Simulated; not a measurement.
# YbGe2Al2, a composed functional: a self-consistent calculation at fixed positions

Program: an electronic-structure code (development build), plane waves with its own PAW datasets. The cell is a known structure type with other elements put in, at an estimated volume. It was generated, and needn't be a real material.

## Input

Lengths are in Å, energies in eV and positions fractional. Keys for the starting density, mixing and convergence are left out.

```yaml
crystal:
  lattice:
    - [2.066584, 3.579428, 0.0]
    - [-2.066584, 3.579428, 0.0]
    - [0.0, 0.0, 7.17959]
  atoms:
    - { symbol: Yb, position: [0.0, 0.0, 0.0] }
    - { symbol: Ge, position: [0.33333, 0.33334, 0.2684] }
    - { symbol: Ge, position: [0.66667, 0.66666, 0.7316] }
    - { symbol: Al, position: [0.33333, 0.33334, 0.6383] }
    - { symbol: Al, position: [0.66667, 0.66666, 0.3617] }
kpoints:
  mp_grid: { grid: [5, 5, 3], shift: [0.0, 0.0, 0.5] }
magnetization:
  spin_polarized: false
scf:
  occupations: { method: fermi_dirac }
  lower_state_search: "off"
hamiltonian:
  pseudopotentials: { kind: paw }
  xc: { exchange: pbe, correlation: lda }
basis:
  ecutwfc: 420
```

## Result

- Free energy: -23641.2269 eV per cell, -4728.2454 eV per atom (its zero depends on the PAW datasets)
- Energy extrapolated to zero smearing: -23641.1782 eV per cell
- Valence electrons: 58
- k-points at the start of the run: 12
- Spin: not polarised

Electrons near each atom are the smooth valence density's integral over a sphere (radii in Å: Yb 1.40, Ge 1.40, Al 1.40). The spheres may overlap, only waves up to 11 Å⁻¹ are summed, and the values aren't ionic charges.

| Atom | Electrons |
|---|---|
| Yb 1 | 22.10 |
| Ge 2 | 13.32 |
| Ge 3 | 13.32 |
| Al 4 | 2.23 |
| Al 5 | 2.23 |

Long-wave Fourier components of the smooth valence density, as its integral over the cell times exp(-iG·r), in electrons:

| h k l | d, Å | Re | Im |
|---|---|---|---|
| 0 0 1 | 7.180 | 16.2 | 0.00 |
| 0 0 2 | 3.590 | -3.23 | 0.00 |
| 0 1 0 | 3.579 | 6.36 | 0.00 |
| 1 0 0 | 3.579 | 6.36 | 0.00 |
| 1 1 0 | 3.579 | 6.36 | 0.00 |
| 1 1 1 | 3.203 | 35.3 | 0.00 |
| 1 1 -1 | 3.203 | 2.09 | 0.00 |
| 0 1 1 | 3.203 | 2.09 | 0.00 |
| 0 1 -1 | 3.203 | 35.3 | 0.00 |
| 1 0 1 | 3.203 | 2.09 | 0.00 |
| 1 0 -1 | 3.203 | 35.3 | 0.00 |
| 1 1 2 | 2.535 | 20.2 | 0.00 |
| 1 1 -2 | 2.535 | 26.5 | 0.00 |
| 0 1 2 | 2.535 | 26.5 | 0.00 |

This state isn't known to be the ground state.
